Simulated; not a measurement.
# Sr2Br2H2, r2SCAN0: a self-consistent calculation at fixed positions

Program: an electronic-structure code (development build), plane waves with its own PAW datasets. The cell is a known structure type with other elements put in, at an estimated volume. It was generated, and needn't be a real material.

## Input

Lengths are in Å, energies in eV and positions fractional. Keys for the starting density, mixing and convergence are left out.

```yaml
crystal:
  lattice:
    - [4.181688, 0.0, 0.0]
    - [0.0, 4.181688, 0.0]
    - [0.0, 0.0, 7.091043]
  atoms:
    - { symbol: Sr, position: [0.25, 0.25, 0.204] }
    - { symbol: Sr, position: [0.75, 0.75, 0.796] }
    - { symbol: Br, position: [0.25, 0.25, 0.6478] }
    - { symbol: Br, position: [0.75, 0.75, 0.3522] }
    - { symbol: H, position: [0.75, 0.25, 0.0] }
    - { symbol: H, position: [0.25, 0.75, 0.0] }
kpoints:
  mp_grid: { grid: [3, 3, 2], shift: [0, 0, 0] }
magnetization:
  spin_polarized: false
scf:
  occupations: { method: fermi_dirac }
hamiltonian:
  pseudopotentials: { kind: paw }
  xc: r2scan0
basis:
  ecutwfc: 500
```

## Result

The hybrid ran on the mesh above. Its free energy and density were then corrected to a 4×4×3 mesh, by adding the change that an r2SCAN run showed between the two meshes.

- Free energy: -12736.0421 eV per cell, -2122.6737 eV per atom (its zero depends on the PAW datasets)
- Valence electrons: 36
- k-points at the start of the run: 6
- Spin: not polarised

Electrons near each atom are the smooth valence density's integral over a sphere (radii in Å: Sr 1.40, Br 1.40, H 0.66). The spheres may overlap, only waves up to 11 Å⁻¹ are summed, and the values aren't ionic charges.

| Atom | Electrons |
|---|---|
| Sr 1 | 7.99 |
| Sr 2 | 7.99 |
| Br 3 | 6.20 |
| Br 4 | 6.20 |
| H 5 | 0.66 |
| H 6 | 0.66 |

Long-wave Fourier components of the smooth valence density, as its integral over the cell times exp(-iG·r), in electrons:

| h k l | d, Å | Re | Im |
|---|---|---|---|
| 0 0 1 | 7.091 | -0.39 | 0.00 |
| 0 1 1 | 3.602 | -4.51 | 0.00 |
| 0 1 -1 | 3.602 | 4.51 | 0.00 |
| 1 0 1 | 3.602 | -4.51 | 0.00 |
| 1 0 -1 | 3.602 | 4.51 | 0.00 |
| 0 0 2 | 3.546 | -9.45 | 0.00 |
| 1 1 0 | 2.957 | -13.1 | 0.00 |
| 1 -1 0 | 2.957 | 13.1 | 0.00 |
| 1 1 1 | 2.729 | 2.09 | 0.00 |
| 1 1 -1 | 2.729 | 2.09 | 0.00 |
| 1 -1 1 | 2.729 | -2.09 | 0.00 |
| 1 -1 -1 | 2.729 | -2.09 | 0.00 |
| 0 1 2 | 2.704 | -8.88 | 0.00 |
| 0 1 -2 | 2.704 | 8.88 | 0.00 |

This state isn't known to be the ground state.
